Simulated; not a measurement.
# La2As4Cu2, r2SCAN: a self-consistent calculation at fixed positions

Program: an electronic-structure code (development build), plane waves with its own PAW datasets. The cell is a known structure type with other elements put in, at an estimated volume. It was generated, and needn't be a real material.

## Input

Lengths are in Å, energies in eV and positions fractional. Keys for the starting density, mixing and convergence are left out.

```yaml
crystal:
  lattice:
    - [4.031897, 0.0, 0.0]
    - [0.0, 4.031897, 0.0]
    - [0.0, 0.0, 10.225267]
  atoms:
    - { symbol: La, position: [0.25, 0.25, 0.23673] }
    - { symbol: La, position: [0.75, 0.75, 0.76327] }
    - { symbol: As, position: [0.75, 0.25, 0.0] }
    - { symbol: As, position: [0.25, 0.75, 0.0] }
    - { symbol: As, position: [0.75, 0.75, 0.33681] }
    - { symbol: As, position: [0.25, 0.25, 0.66319] }
    - { symbol: Cu, position: [0.75, 0.25, 0.5] }
    - { symbol: Cu, position: [0.25, 0.75, 0.5] }
kpoints:
  mp_grid: { grid: [5, 5, 2], shift: [0.0, 0.0, 0.5] }
magnetization:
  spin_polarized: false
scf:
  occupations: { method: fermi_dirac }
  lower_state_search: "off"
hamiltonian:
  pseudopotentials: { kind: paw }
  xc: r2scan
basis:
  ecutwfc: 500
```

## Result

- Free energy: -45257.7002 eV per cell, -5657.2125 eV per atom (its zero depends on the PAW datasets)
- Energy extrapolated to zero smearing: -45257.6623 eV per cell
- Valence electrons: 120
- k-points at the start of the run: 6
- Spin: not polarised

Electrons near each atom are the smooth valence density's integral over a sphere (radii in Å: La 1.40, As 1.40, Cu 1.40). The spheres may overlap, only waves up to 11 Å⁻¹ are summed, and the values aren't ionic charges.

| Atom | Electrons |
|---|---|
| La 1 | 8.23 |
| La 2 | 8.23 |
| As 3 | 13.99 |
| As 4 | 13.99 |
| As 5 | 14.29 |
| As 6 | 14.29 |
| Cu 7 | 18.43 |
| Cu 8 | 18.43 |

Long-wave Fourier components of the smooth valence density, as its integral over the cell times exp(-iG·r), in electrons:

| h k l | d, Å | Re | Im |
|---|---|---|---|
| 0 0 1 | 10.225 | -21.5 | 0.00 |
| 0 0 2 | 5.113 | 33.5 | 0.00 |
| 0 1 1 | 3.751 | 8.71 | 0.00 |
| 0 1 -1 | 3.751 | -8.71 | 0.00 |
| 1 0 1 | 3.751 | 8.71 | 0.00 |
| 1 0 -1 | 3.751 | -8.71 | 0.00 |
| 0 0 3 | 3.408 | 10.2 | 0.00 |
| 0 1 2 | 3.166 | -20.0 | 0.00 |
| 0 1 -2 | 3.166 | 20.0 | 0.00 |
| 1 0 2 | 3.166 | -20.0 | 0.00 |
| 1 0 -2 | 3.166 | 20.0 | 0.00 |
| 1 1 0 | 2.851 | 21.3 | 0.00 |
| 1 -1 0 | 2.851 | -21.3 | 0.00 |
| 1 1 1 | 2.746 | 0.26 | 0.00 |

This state isn't known to be the ground state.
